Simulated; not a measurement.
# Mn2Fe4O8, PBE +U: a self-consistent calculation at fixed positions

Program: an electronic-structure code (development build), plane waves with its own PAW datasets. The cell matches entry 1010131 of the Crystallography Open Database, at 0.963 times its volume per atom.

## Input

Lengths are in Å, energies in eV and positions fractional. Keys for the starting density, mixing and convergence are left out.

```yaml
crystal:
  lattice:
    - [0.0, 4.20473708, 4.20473708]
    - [4.20473708, 0.0, 4.20473708]
    - [4.20473708, 4.20473708, 0.0]
  atoms:
    - { symbol: Mn, position: [0.0, 0.0, 0.0], spin: -4.5 }
    - { symbol: Mn, position: [0.25, 0.25, 0.25], spin: -4.5 }
    - { symbol: Fe, position: [0.625, 0.625, 0.625], spin: 4.0 }
    - { symbol: Fe, position: [0.125, 0.625, 0.625], spin: 4.0 }
    - { symbol: Fe, position: [0.625, 0.625, 0.125], spin: 4.0 }
    - { symbol: Fe, position: [0.625, 0.125, 0.625], spin: 4.0 }
    - { symbol: O, position: [0.375, 0.375, 0.375] }
    - { symbol: O, position: [0.375, 0.875, 0.875] }
    - { symbol: O, position: [0.375, 0.375, 0.875] }
    - { symbol: O, position: [0.875, 0.375, 0.875] }
    - { symbol: O, position: [0.875, 0.375, 0.375] }
    - { symbol: O, position: [0.875, 0.875, 0.875] }
    - { symbol: O, position: [0.375, 0.875, 0.375] }
    - { symbol: O, position: [0.875, 0.875, 0.375] }
kpoints:
  mp_grid: { grid: [4, 4, 4], shift: [0.0, 0.0, 0.0] }
magnetization:
  spin_polarized: true
scf:
  occupations: { method: gaussian, width: 0.1649 }
hamiltonian:
  pseudopotentials: { kind: paw }
  xc: pbe
  hubbard:
    projectors: all-electron-ortho-atomic
    sites:
      - { species: Fe, l: d, u_eff: 3.91 }
      - { species: Mn, l: d, u_eff: 4.49 }
basis:
  ecutwfc: 420
```

## Result

- Free energy: -30246.3361 eV per cell, -2160.4526 eV per atom (its zero depends on the PAW datasets)
- Energy extrapolated to zero smearing: -30246.3333 eV per cell
- Valence electrons: 142
- k-points at the start of the run: 8
- Spin: collinear
- Total spin moment of the cell: about 10.0 μB

Electrons near each atom are the smooth valence density's integral over a sphere (radii in Å: Mn 1.40, Fe 1.40, O 0.95). The spheres may overlap, only waves up to 11 Å⁻¹ are summed, and the values aren't ionic charges. The spin moments are the program's own, from other spheres that don't overlap.

| Atom | Electrons | Spin moment, μB |
|---|---|---|
| Mn 1 | 15.75 | -3.43 |
| Mn 2 | 15.75 | -3.43 |
| Fe 3 | 15.45 | 3.83 |
| Fe 4 | 15.45 | 3.83 |
| Fe 5 | 15.45 | 3.83 |
| Fe 6 | 15.45 | 3.83 |
| O 7 | 5.75 | 0.25 |
| O 8 | 5.75 | 0.25 |
| O 9 | 5.75 | 0.25 |
| O 10 | 5.75 | 0.25 |
| O 11 | 5.75 | 0.25 |
| O 12 | 5.75 | 0.25 |
| O 13 | 5.75 | 0.25 |
| O 14 | 5.75 | 0.25 |

Long-wave Fourier components of the smooth valence density, as its integral over the cell times exp(-iG·r), in electrons:

| h k l | d, Å | Re | Im |
|---|---|---|---|
| 0 0 1 | 4.855 | -6.55 | 6.55 |
| 0 1 0 | 4.855 | -6.55 | 6.55 |
| 1 0 0 | 4.855 | -6.55 | 6.55 |
| 1 1 1 | 4.855 | -6.55 | -6.55 |
| 0 1 -1 | 2.973 | 20.5 | 0.00 |
| 1 0 -1 | 2.973 | 20.5 | 0.00 |
| 1 1 2 | 2.973 | 20.5 | 0.00 |
| 1 -1 0 | 2.973 | 20.5 | 0.00 |
| 1 2 1 | 2.973 | 20.5 | 0.00 |
| 2 1 1 | 2.973 | 20.5 | 0.00 |
| 0 1 2 | 2.536 | 23.5 | 23.5 |
| 0 2 1 | 2.536 | 23.5 | 23.5 |
| 1 0 2 | 2.536 | 23.5 | 23.5 |
| 1 1 -1 | 2.536 | 23.5 | -23.5 |

This state isn't known to be the ground state.
